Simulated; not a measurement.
# Pb3O8V2, r2SCAN +U: a self-consistent calculation at fixed positions

Program: an electronic-structure code (development build), plane waves with its own PAW datasets. The cell is strained, with displaced atoms. It was generated, and needn't be a real material.

## Input

Lengths are in Å, energies in eV and positions fractional. Keys for the starting density, mixing and convergence are left out.

```yaml
crystal:
  lattice:
    - [7.82620342, 0.00169464, -0.02528124]
    - [5.43480434, 5.57895525, -0.00538411]
    - [5.41748729, 2.29793018, 5.09810974]
  atoms:
    - { symbol: Pb, position: [0.99424931, 0.00403418, 0.00040052] }
    - { symbol: O, position: [0.33649452, 0.33270222, 0.3360776] }
    - { symbol: O, position: [0.66367604, 0.67005787, 0.66301675] }
    - { symbol: O, position: [0.28939189, 0.27891221, 0.74382524] }
    - { symbol: O, position: [0.75592969, 0.28023567, 0.28026143] }
    - { symbol: O, position: [0.27836743, 0.75132431, 0.28529312] }
    - { symbol: O, position: [0.71487395, 0.7173925, 0.2469444] }
    - { symbol: O, position: [0.72090259, 0.24774592, 0.71498781] }
    - { symbol: O, position: [0.25136026, 0.71834898, 0.71715272] }
    - { symbol: Pb, position: [0.21000144, 0.20904328, 0.20435722] }
    - { symbol: Pb, position: [0.79162789, 0.79105836, 0.79563015] }
    - { symbol: V, position: [0.41093108, 0.40798268, 0.41625746] }
    - { symbol: V, position: [0.58950718, 0.58818101, 0.58602948] }
kpoints:
  mp_grid: { grid: [4, 4, 4], shift: [0.0, 0.0, 0.5] }
magnetization:
  spin_polarized: false
scf:
  occupations: { method: gaussian, width: 0.0932 }
  lower_state_search: "off"
hamiltonian:
  pseudopotentials: { kind: paw }
  xc: r2scan
  hubbard:
    projectors: all-electron-ortho-atomic
    sites: [{ species: V, l: d, u_eff: 1.78 }]
total_charge: -2
basis:
  ecutwfc: 500
```

## Result

- Free energy: -46127.9781 eV per cell, -3548.3060 eV per atom (its zero depends on the PAW datasets)
- Energy extrapolated to zero smearing: -46127.9569 eV per cell
- Valence electrons: 118
- k-points at the start of the run: 32
- Spin: not polarised

Electrons near each atom are the smooth valence density's integral over a sphere (radii in Å: Pb 1.40, O 0.95, V 1.40). The spheres may overlap, only waves up to 11 Å⁻¹ are summed, and the values aren't ionic charges.

| Atom | Electrons |
|---|---|
| Pb 1 | 11.79 |
| O 2 | 5.82 |
| O 3 | 5.80 |
| O 4 | 5.75 |
| O 5 | 5.67 |
| O 6 | 5.69 |
| O 7 | 5.70 |
| O 8 | 5.70 |
| O 9 | 5.70 |
| Pb 10 | 11.78 |
| Pb 11 | 11.77 |
| V 12 | 15.15 |
| V 13 | 14.99 |

Eigenvalues of the Hubbard occupation matrices (for one spin):

- V 12 3d: 0.31 0.32 0.34 0.35 0.36
- V 13 3d: 0.31 0.32 0.34 0.34 0.36

Long-wave Fourier components of the smooth valence density, as its integral over the cell times exp(-iG·r), in electrons:

| h k l | d, Å | Re | Im |
|---|---|---|---|
| 1 1 1 | 6.965 | -5.53 | 0.02 |
| 1 0 0 | 5.127 | -12.0 | 0.42 |
| 0 0 1 | 5.111 | -12.0 | 0.05 |
| 0 1 0 | 5.083 | -11.3 | -0.47 |
| 1 1 0 | 4.722 | 7.35 | 0.22 |
| 0 1 1 | 4.698 | 7.97 | 0.12 |
| 1 0 1 | 4.689 | 8.34 | 0.34 |
| 2 1 1 | 3.726 | -6.21 | -0.15 |
| 1 1 2 | 3.702 | -6.32 | 0.59 |
| 1 2 1 | 3.698 | -6.26 | -0.50 |
| 2 2 2 | 3.482 | -18.8 | -0.39 |
| 2 2 1 | 3.285 | 31.8 | 0.55 |
| 2 1 2 | 3.270 | 31.3 | 0.05 |
| 1 2 2 | 3.265 | 31.0 | -0.43 |

This state isn't known to be the ground state.
